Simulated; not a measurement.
# S4Na6Au2, a composed functional: a self-consistent calculation at fixed positions

Program: an electronic-structure code (development build), plane waves with its own PAW datasets. The cell is strained, with displaced atoms. It was generated, and needn't be a real material.

## Input

Lengths are in Å, energies in eV and positions fractional. Keys for the starting density, mixing and convergence are left out.

```yaml
crystal:
  lattice:
    - [3.753633, 2.164725, 5.514998]
    - [-3.687154, 2.166433, 5.468726]
    - [0.034719, -4.248877, 5.459281]
  atoms:
    - { symbol: S, position: [0.149612, 0.14939, 0.103639] }
    - { symbol: S, position: [0.37941, 0.358929, 0.361248] }
    - { symbol: S, position: [0.832722, 0.86702, 0.859522] }
    - { symbol: S, position: [0.66814, 0.602658, 0.631399] }
    - { symbol: Na, position: [0.965788, 0.514353, 0.282179] }
    - { symbol: Na, position: [0.267793, 0.983149, 0.536746] }
    - { symbol: Na, position: [0.526055, 0.222635, 0.997113] }
    - { symbol: Na, position: [0.020465, 0.483348, 0.72549] }
    - { symbol: Na, position: [0.783947, 0.033358, 0.459845] }
    - { symbol: Na, position: [0.47024, 0.752795, 0.044565] }
    - { symbol: Au, position: [0.008764, 0.989066, 0.978217] }
    - { symbol: Au, position: [0.505706, 0.486664, 0.49657] }
kpoints:
  mp_grid: { grid: [3, 3, 3], shift: [0.5, 0.5, 0.0] }
magnetization:
  spin_polarized: false
scf:
  occupations: { method: gaussian, width: 0.044 }
  lower_state_search: "off"
hamiltonian:
  pseudopotentials: { kind: paw }
  xc:
    exchange: { pbe: { weight: 1.0, kappa: 0.505, mu: 0.1415 } }
    correlation: { pbe: { weight: 1.0, beta: 0.0808 } }
basis:
  ecutwfc: 420
```

## Result

- Free energy: -38399.0190 eV per cell, -3199.9182 eV per atom (its zero depends on the PAW datasets)
- Energy extrapolated to zero smearing: -38399.0190 eV per cell
- Valence electrons: 116
- k-points at the start of the run: 14
- Spin: not polarised

Electrons near each atom are the smooth valence density's integral over a sphere (radii in Å: S 1.32, Na 1.40, Au 1.40). The spheres may overlap, only waves up to 11 Å⁻¹ are summed, and the values aren't ionic charges.

| Atom | Electrons |
|---|---|
| S 1 | 5.37 |
| S 2 | 5.60 |
| S 3 | 5.41 |
| S 4 | 5.43 |
| Na 5 | 8.38 |
| Na 6 | 8.31 |
| Na 7 | 8.39 |
| Na 8 | 8.40 |
| Na 9 | 8.35 |
| Na 10 | 8.37 |
| Au 11 | 17.98 |
| Au 12 | 18.18 |

Long-wave Fourier components of the smooth valence density, as the integral over the cell of the density times exp(-iG·r), in electrons:

| h k l | d, Å | Re | Im |
|---|---|---|---|
| 1 0 0 | 6.024 | 0.12 | 1.32 |
| 0 1 0 | 5.983 | 0.52 | -2.28 |
| 0 0 1 | 5.955 | -2.27 | 0.44 |
| 1 1 1 | 5.481 | 0.33 | 0.21 |
| 1 0 1 | 5.082 | 15.5 | 2.37 |
| 1 1 0 | 5.082 | 16.7 | -0.39 |
| 0 1 1 | 5.029 | 22.5 | 5.15 |
| 1 -1 0 | 3.720 | 21.9 | -4.56 |
| 0 1 -1 | 3.708 | 28.5 | 0.12 |
| 1 0 -1 | 3.707 | 18.5 | -6.63 |
| 2 1 1 | 3.489 | 24.7 | -3.41 |
| 1 2 1 | 3.456 | 22.3 | 4.49 |
| 1 1 2 | 3.445 | 19.5 | 4.58 |
| 1 -1 1 | 3.162 | 2.32 | 2.73 |

This state isn't known to be the ground state.
